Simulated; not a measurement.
# ZrO3H4, PBE: a self-consistent calculation at fixed positions

Program: an electronic-structure code (development build), plane waves with its own PAW datasets. The system is an isolated atom, molecule or cluster in a periodic box.

## Input

Lengths are in Å, energies in eV and positions fractional. Keys for the starting density, mixing and convergence are left out.

```yaml
crystal:
  lattice:
    - [13.463941, 0.0, 0.0]
    - [0.0, 14.00547, 0.0]
    - [0.0, 0.0, 14.251888]
  atoms:
    - { symbol: Zr, position: [0.475047698, 0.49199929, 0.525078462] }
    - { symbol: O, position: [0.579864088, 0.515929635, 0.401524727] }
    - { symbol: H, position: [0.646167291, 0.547405898, 0.403613319] }
    - { symbol: H, position: [0.568998357, 0.501541542, 0.334270283] }
    - { symbol: O, position: [0.353832709, 0.616068829, 0.568178034] }
    - { symbol: H, position: [0.377908821, 0.659848428, 0.616264376] }
    - { symbol: O, position: [0.482093086, 0.340151572, 0.610586021] }
    - { symbol: H, position: [0.525851813, 0.342389185, 0.665729717] }
kpoints:
  mp_grid: { grid: [1, 1, 1], shift: [0.0, 0.0, 0.0] }
magnetization:
  spin_polarized: false
scf:
  occupations: { method: methfessel_paxton, width: 0.0142 }
  lower_state_search: "off"
hamiltonian:
  pseudopotentials: { kind: paw }
  xc: pbe
basis:
  ecutwfc: 420
```

## Result

- Free energy: -5946.2105 eV per cell, -743.2763 eV per atom (its zero depends on the PAW datasets)
- Energy extrapolated to zero smearing: -5946.2105 eV per cell
- Valence electrons: 34
- k-points at the start of the run: 1
- Spin: not polarised

Electrons near each atom are the smooth valence density's integral over a sphere (radii in Å: Zr 1.40, O 0.95, H 0.66). The spheres may overlap, only waves up to 11 Å⁻¹ are summed, and the values aren't ionic charges.

| Atom | Electrons |
|---|---|
| Zr 1 | 9.59 |
| O 2 | 5.96 |
| H 3 | 0.96 |
| H 4 | 0.97 |
| O 5 | 5.69 |
| H 6 | 1.03 |
| O 7 | 5.68 |
| H 8 | 1.01 |

Long-wave Fourier components of the smooth valence density, as its integral over the cell times exp(-iG·r), in electrons:

| h k l | d, Å | Re | Im |
|---|---|---|---|
| 0 0 1 | 14.252 | -28.7 | 5.07 |
| 0 1 0 | 14.005 | -27.7 | -0.83 |
| 1 0 0 | 13.464 | -29.0 | -4.07 |
| 0 1 1 | 9.989 | 26.1 | -1.97 |
| 0 1 -1 | 9.989 | 21.5 | 1.89 |
| 1 0 1 | 9.787 | 29.7 | -0.31 |
| 1 0 -1 | 9.787 | 19.3 | 8.37 |
| 1 1 0 | 9.706 | 26.4 | 4.94 |
| 1 -1 0 | 9.706 | 21.0 | -0.53 |
| 1 1 1 | 8.022 | -30.0 | -0.89 |
| 1 1 -1 | 8.022 | -15.6 | -7.24 |
| 1 -1 1 | 8.022 | -19.2 | -0.74 |
| 1 -1 -1 | 8.022 | -16.6 | -0.81 |
| 0 0 2 | 7.126 | 16.1 | -8.23 |

This state isn't known to be the ground state.
